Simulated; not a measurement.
# La3NiC4, PBE: a self-consistent calculation at fixed positions

Program: an electronic-structure code (development build), plane waves with its own PAW datasets. The cell is a known structure type with other elements put in, then strained and with its atoms displaced. It was generated, and needn't be a real material.

## Input

Lengths are in Å, energies in eV and positions fractional. Keys for the starting density, mixing and convergence are left out.

```yaml
crystal:
  lattice:
    - [-0.032736, 5.067377, -0.039916]
    - [3.734173, -0.024315, 0.016412]
    - [1.820241, 2.576588, -6.991967]
  atoms:
    - { symbol: La, position: [0.498957, 0.071661, 0.98678] }
    - { symbol: La, position: [0.213165, 0.262962, 0.604904] }
    - { symbol: La, position: [0.844436, 0.81206, 0.35887] }
    - { symbol: Ni, position: [0.019587, 0.549916, 0.985623] }
    - { symbol: C, position: [0.546126, 0.398412, 0.275655] }
    - { symbol: C, position: [0.164769, 0.351984, 0.245617] }
    - { symbol: C, position: [0.512241, 0.633298, 0.730733] }
    - { symbol: C, position: [0.814158, 0.612229, 0.733356] }
kpoints:
  mp_grid: { grid: [4, 5, 3], shift: [0.0, 0.0, 0.0] }
magnetization:
  spin_polarized: false
scf:
  occupations: { method: fermi_dirac, width: 0.028 }
  lower_state_search: "off"
hamiltonian:
  pseudopotentials: { kind: paw }
  xc: pbe
basis:
  ecutwfc: 420
```

## Result

- Free energy: -25590.6880 eV per cell, -3198.8360 eV per atom (its zero depends on the PAW datasets)
- Energy extrapolated to zero smearing: -25590.6807 eV per cell
- Valence electrons: 67
- k-points at the start of the run: 31
- Spin: not polarised

Electrons near each atom are the smooth valence density's integral over a sphere (radii in Å: La 1.40, Ni 1.38, C 1.06). The spheres may overlap, only waves up to 11 Å⁻¹ are summed, and the values aren't ionic charges.

| Atom | Electrons |
|---|---|
| La 1 | 8.37 |
| La 2 | 8.39 |
| La 3 | 8.49 |
| Ni 4 | 17.36 |
| C 5 | 3.50 |
| C 6 | 3.62 |
| C 7 | 3.81 |
| C 8 | 3.83 |

Long-wave Fourier components of the smooth valence density, as its integral over the cell times exp(-iG·r), in electrons:

| h k l | d, Å | Re | Im |
|---|---|---|---|
| 0 0 1 | 6.979 | 11.8 | 0.74 |
| 1 0 1 | 4.787 | 9.59 | -2.63 |
| 1 0 0 | 4.739 | 10.9 | -1.65 |
| 0 1 0 | 3.615 | -15.6 | 1.79 |
| 0 1 1 | 3.599 | -10.2 | 0.17 |
| 0 0 2 | 3.490 | 8.83 | 3.10 |
| 1 0 2 | 3.454 | 3.14 | -1.93 |
| 1 0 -1 | 3.401 | 5.25 | -0.10 |
| 1 -1 0 | 3.024 | -4.37 | -4.29 |
| 1 1 1 | 2.987 | -5.53 | 3.46 |
| 0 1 -1 | 2.924 | -7.78 | 5.35 |
| 0 1 2 | 2.900 | -9.71 | 1.02 |
| 1 -1 1 | 2.792 | -21.4 | -6.11 |
| 1 -1 -1 | 2.759 | -21.1 | -2.06 |

This state isn't known to be the ground state.
